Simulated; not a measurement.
# YbSe, r2SCAN: a self-consistent calculation at fixed positions

Program: an electronic-structure code (development build), plane waves with its own PAW datasets. The cell matches entry 1539487 of the Crystallography Open Database, at 1.029 times its volume per atom.

## Input

Lengths are in Å, energies in eV and positions fractional. Keys for the starting density, mixing and convergence are left out.

```yaml
crystal:
  lattice:
    - [0.0, 2.99404562, 2.99404562]
    - [2.99404562, 0.0, 2.99404562]
    - [2.99404562, 2.99404562, 0.0]
  atoms:
    - { symbol: Yb, position: [0.5, 0.5, 0.5] }
    - { symbol: Se, position: [0.0, 0.0, 0.0] }
kpoints:
  mp_grid: { grid: [5, 5, 5], shift: [0.0, 0.0, 0.0] }
magnetization:
  spin_polarized: false
scf:
  occupations: { method: fermi_dirac, width: 0.0946 }
  lower_state_search: standard
hamiltonian:
  pseudopotentials: { kind: paw }
  xc: r2scan
basis:
  ecutwfc: 500
```

## Result

- Free energy: -19288.4625 eV per cell, -9644.2312 eV per atom (its zero depends on the PAW datasets)
- Energy extrapolated to zero smearing: -19288.4366 eV per cell
- Valence electrons: 40
- k-points at the start of the run: 10
- Spin: not polarised

Electrons near each atom are the smooth valence density's integral over a sphere (radii in Å: Yb 1.40, Se 1.40). The spheres may overlap, only waves up to 11 Å⁻¹ are summed, and the values aren't ionic charges.

| Atom | Electrons |
|---|---|
| Yb 1 | 22.00 |
| Se 2 | 15.19 |

Long-wave Fourier components of the smooth valence density, as its integral over the cell times exp(-iG·r), in electrons:

| h k l | d, Å | Re | Im |
|---|---|---|---|
| 0 0 1 | 3.457 | -5.83 | 0.00 |
| 0 1 0 | 3.457 | -5.83 | 0.00 |
| 1 0 0 | 3.457 | -5.83 | 0.00 |
| 1 1 1 | 3.457 | -5.83 | 0.00 |
| 0 1 1 | 2.994 | 27.4 | 0.00 |
| 1 0 1 | 2.994 | 27.4 | 0.00 |
| 1 1 0 | 2.994 | 27.4 | 0.00 |
| 0 1 -1 | 2.117 | 20.9 | 0.00 |
| 1 0 -1 | 2.117 | 20.9 | 0.00 |
| 1 1 2 | 2.117 | 20.9 | 0.00 |
| 1 2 1 | 2.117 | 20.9 | 0.00 |
| 1 -1 0 | 2.117 | 20.9 | 0.00 |
| 2 1 1 | 2.117 | 20.9 | 0.00 |
| 0 1 2 | 1.806 | -3.75 | 0.00 |

This state isn't known to be the ground state.
